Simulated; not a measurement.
# F4Ga2N2, PBE with spin-orbit coupling: a self-consistent calculation at fixed positions

Program: an electronic-structure code (development build), plane waves with its own PAW datasets. The cell is a known structure type with other elements put in, at an estimated volume. It was generated, and needn't be a real material.

## Input

Lengths are in Å, energies in eV and positions fractional. Keys for the starting density, mixing and convergence are left out.

```yaml
crystal:
  lattice:
    - [4.369473, 2.705152, 0.0]
    - [4.369473, -2.705152, 0.0]
    - [0.0, 0.0, -4.887374]
  atoms:
    - { symbol: F, position: [0.424, 0.826, 0.932] }
    - { symbol: F, position: [0.576, 0.174, 0.432] }
    - { symbol: F, position: [0.174, 0.576, 0.932] }
    - { symbol: F, position: [0.826, 0.424, 0.432] }
    - { symbol: Ga, position: [0.129, 0.871, 0.0] }
    - { symbol: Ga, position: [0.871, 0.129, 0.5] }
    - { symbol: "N", position: [0.915, 0.085, 0.797] }
    - { symbol: "N", position: [0.085, 0.915, 0.297] }
kpoints:
  mp_grid: { grid: [4, 4, 4], shift: [0.0, 0.0, 0.0] }
magnetization:
  noncollinear: true
  spin_orbit: true
scf:
  occupations: { method: fermi_dirac, width: 0.0108 }
hamiltonian:
  pseudopotentials: { kind: paw_fr }
  xc: pbe
basis:
  ecutwfc: 420
```

## Result

- Free energy: -11539.1577 eV per cell, -1442.3947 eV per atom (its zero depends on the PAW datasets)
- Energy extrapolated to zero smearing: -11539.1529 eV per cell
- Valence electrons: 64
- k-points at the start of the run: 21
- Spin: spinor wavefunctions, with every site's spin moment under 0.01 μB

Electrons near each atom are the smooth valence density's integral over a sphere (radii in Å: F 0.96, Ga 1.40, N 1.02). The spheres may overlap, only waves up to 11 Å⁻¹ are summed, and the values aren't ionic charges.

| Atom | Electrons |
|---|---|
| F 1 | 7.00 |
| F 2 | 7.00 |
| F 3 | 7.00 |
| F 4 | 7.00 |
| Ga 5 | 19.03 |
| Ga 6 | 19.03 |
| N 7 | 5.48 |
| N 8 | 5.48 |

Long-wave Fourier components of the smooth valence density, as its integral over the cell times exp(-iG·r), in electrons:

| h k l | d, Å | Re | Im |
|---|---|---|---|
| 0 1 0 | 4.600 | 16.5 | 0.00 |
| 1 0 0 | 4.600 | 16.5 | 0.00 |
| 1 1 0 | 4.370 | 29.1 | 0.00 |
| 0 1 1 | 3.350 | -2.83 | 26.7 |
| 0 1 -1 | 3.350 | 2.83 | 26.7 |
| 1 0 1 | 3.350 | 2.83 | -26.7 |
| 1 0 -1 | 3.350 | -2.83 | -26.7 |
| 1 -1 0 | 2.705 | -14.6 | 0.00 |
| 1 2 0 | 2.565 | 20.8 | 0.00 |
| 2 1 0 | 2.565 | 20.8 | 0.00 |
| 0 0 2 | 2.444 | 23.8 | 17.6 |
| 1 -1 1 | 2.367 | -9.09 | -4.45 |
| 1 -1 -1 | 2.367 | 9.09 | -4.45 |
| 0 2 0 | 2.300 | 2.04 | 0.00 |

A later search on this cell and these settings reached a state 145 meV per atom lower, so the state above isn't the ground state.
